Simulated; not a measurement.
# CW, r2SCAN: a self-consistent calculation at fixed positions

Program: an electronic-structure code (development build), plane waves with its own PAW datasets. The cell matches entry 2300252 of the Crystallography Open Database, at 1.000 times its volume per atom.

## Input

Lengths are in Å, energies in eV and positions fractional. Keys for the starting density, mixing and convergence are left out.

```yaml
crystal:
  lattice:
    - [2.90154483, 0.0, 0.0]
    - [-1.45075242, 2.51277222, 0.0]
    - [0.0, 0.0, 2.83861603]
  atoms:
    - { symbol: C, position: [0.66667, 0.33333, 0.5] }
    - { symbol: W, position: [0.0, 0.0, 0.0] }
kpoints:
  mp_grid: { grid: [7, 7, 6], shift: [0.0, 0.0, 0.5] }
magnetization:
  spin_polarized: false
scf:
  occupations: { method: fermi_dirac }
  lower_state_search: "off"
hamiltonian:
  pseudopotentials: { kind: paw }
  xc: r2scan
basis:
  ecutwfc: 500
```

## Result

- Free energy: -10649.3293 eV per cell, -5324.6646 eV per atom (its zero depends on the PAW datasets)
- Energy extrapolated to zero smearing: -10649.3250 eV per cell
- Valence electrons: 18
- k-points at the start of the run: 75
- Spin: not polarised

Electrons near each atom are the smooth valence density's integral over a sphere (radii in Å: C 1.06, W 1.40). The spheres may overlap, only waves up to 11 Å⁻¹ are summed, and the values aren't ionic charges.

| Atom | Electrons |
|---|---|
| C 1 | 4.12 |
| W 2 | 12.99 |

Long-wave Fourier components of the smooth valence density, as its integral over the cell times exp(-iG·r), in electrons:

| h k l | d, Å | Re | Im |
|---|---|---|---|
| 0 0 1 | 2.839 | 4.62 | 0.00 |
| 1 0 0 | 2.513 | 4.84 | 1.62 |
| 1 -1 0 | 2.513 | 4.84 | -1.62 |
| 0 1 0 | 2.513 | 4.84 | -1.62 |
| 1 0 1 | 1.881 | 3.91 | -0.93 |
| 1 0 -1 | 1.881 | 3.91 | -0.93 |
| 1 -1 1 | 1.881 | 3.91 | 0.93 |
| 1 -1 -1 | 1.881 | 3.91 | 0.93 |
| 0 1 1 | 1.881 | 3.91 | 0.93 |
| 0 1 -1 | 1.881 | 3.91 | 0.93 |
| 2 -1 0 | 1.451 | 2.04 | 0.00 |
| 1 1 0 | 1.451 | 2.04 | 0.00 |
| 1 -2 0 | 1.451 | 2.04 | 0.00 |
| 0 0 2 | 1.419 | 1.86 | 0.00 |

This state isn't known to be the ground state.
